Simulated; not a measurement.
# Mn2C2O6, PBE +U: a self-consistent calculation at fixed positions

Program: an electronic-structure code (development build), plane waves with its own PAW datasets. The cell is a slab in vacuum. It was generated, and needn't be a real material.

## Input

Lengths are in Å, energies in eV and positions fractional. Keys for the starting density, mixing and convergence are left out.

```yaml
crystal:
  lattice:
    - [4.926458, 0.0, 0.0]
    - [-2.468812, 4.168575, 0.0]
    - [0.0, 0.0, 16.347826]
  atoms:
    - { symbol: Mn, position: [0.884925, 0.114155, 0.119917], spin: 4.5 }
    - { symbol: Mn, position: [0.251071, 0.8, 0.292335], spin: -4.5 }
    - { symbol: C, position: [0.248493, 0.785071, 0.046074], spin: 0.0 }
    - { symbol: C, position: [0.578249, 0.45136, 0.211671], spin: 0.0 }
    - { symbol: O, position: [0.499059, 0.82317, 0.037201], spin: 0.0 }
    - { symbol: O, position: [0.206476, 0.078285, 0.04676], spin: 0.0 }
    - { symbol: O, position: [0.924908, 0.508301, 0.032708], spin: 0.0 }
    - { symbol: O, position: [0.266442, 0.428141, 0.208884], spin: 0.0 }
    - { symbol: O, position: [0.560491, 0.173709, 0.208206], spin: 0.0 }
    - { symbol: O, position: [0.819144, 0.714049, 0.205664], spin: 0.0 }
kpoints:
  mp_grid: { grid: [4, 4, 1], shift: [0.5, 0.5, 0.0] }
magnetization:
  spin_polarized: true
scf:
  occupations: { method: fermi_dirac }
hamiltonian:
  pseudopotentials: { kind: paw }
  xc: pbe
  hubbard:
    projectors: all-electron-ortho-atomic
    sites: [{ species: Mn, l: d, u_eff: 1.04 }]
basis:
  ecutwfc: 420
```

## Result

- Free energy: -11696.8188 eV per cell, -1169.6819 eV per atom (its zero depends on the PAW datasets)
- Energy extrapolated to zero smearing: -11696.7758 eV per cell
- Valence electrons: 74
- k-points at the start of the run: 8
- Spin: collinear
- Total spin moment of the cell: about -1.4 μB

Electrons near each atom are the smooth valence density's integral over a sphere (radii in Å: Mn 1.40, C 1.06, O 0.95). The spheres may overlap, only waves up to 11 Å⁻¹ are summed, and the values aren't ionic charges. The spin moments are the program's own, from other spheres that don't overlap.

| Atom | Electrons | Spin moment, μB |
|---|---|---|
| Mn 1 | 13.93 | 3.92 |
| Mn 2 | 13.64 | -4.25 |
| C 3 | 5.27 | 0.01 |
| C 4 | 5.57 | 0.00 |
| O 5 | 6.08 | 0.00 |
| O 6 | 5.58 | -0.17 |
| O 7 | 5.57 | -0.13 |
| O 8 | 5.70 | -0.04 |
| O 9 | 5.92 | -0.03 |
| O 10 | 6.01 | -0.01 |

Long-wave Fourier components of the smooth valence density, as the integral over the cell of the density times exp(-iG·r), in electrons:

| h k l | d, Å | Re | Im |
|---|---|---|---|
| 0 0 1 | 16.348 | 33.7 | -50.6 |
| 0 0 2 | 8.174 | -10.9 | -27.4 |
| 0 0 3 | 5.449 | 1.36 | -0.38 |
| 1 -1 0 | 4.244 | -10.8 | 1.85 |
| 1 0 0 | 4.239 | 4.30 | -6.77 |
| 0 1 0 | 4.169 | 8.91 | 5.83 |
| 1 -1 1 | 4.108 | -0.19 | 12.7 |
| 1 -1 -1 | 4.108 | -0.26 | -0.21 |
| 1 0 1 | 4.103 | 0.72 | 3.71 |
| 1 0 -1 | 4.103 | 11.3 | 5.50 |
| 0 0 4 | 4.087 | 12.6 | -11.2 |
| 0 1 1 | 4.039 | 10.2 | -9.24 |
| 0 1 -1 | 4.039 | 1.95 | 0.46 |
| 1 -1 2 | 3.766 | 10.4 | -2.04 |

This state isn't known to be the ground state.
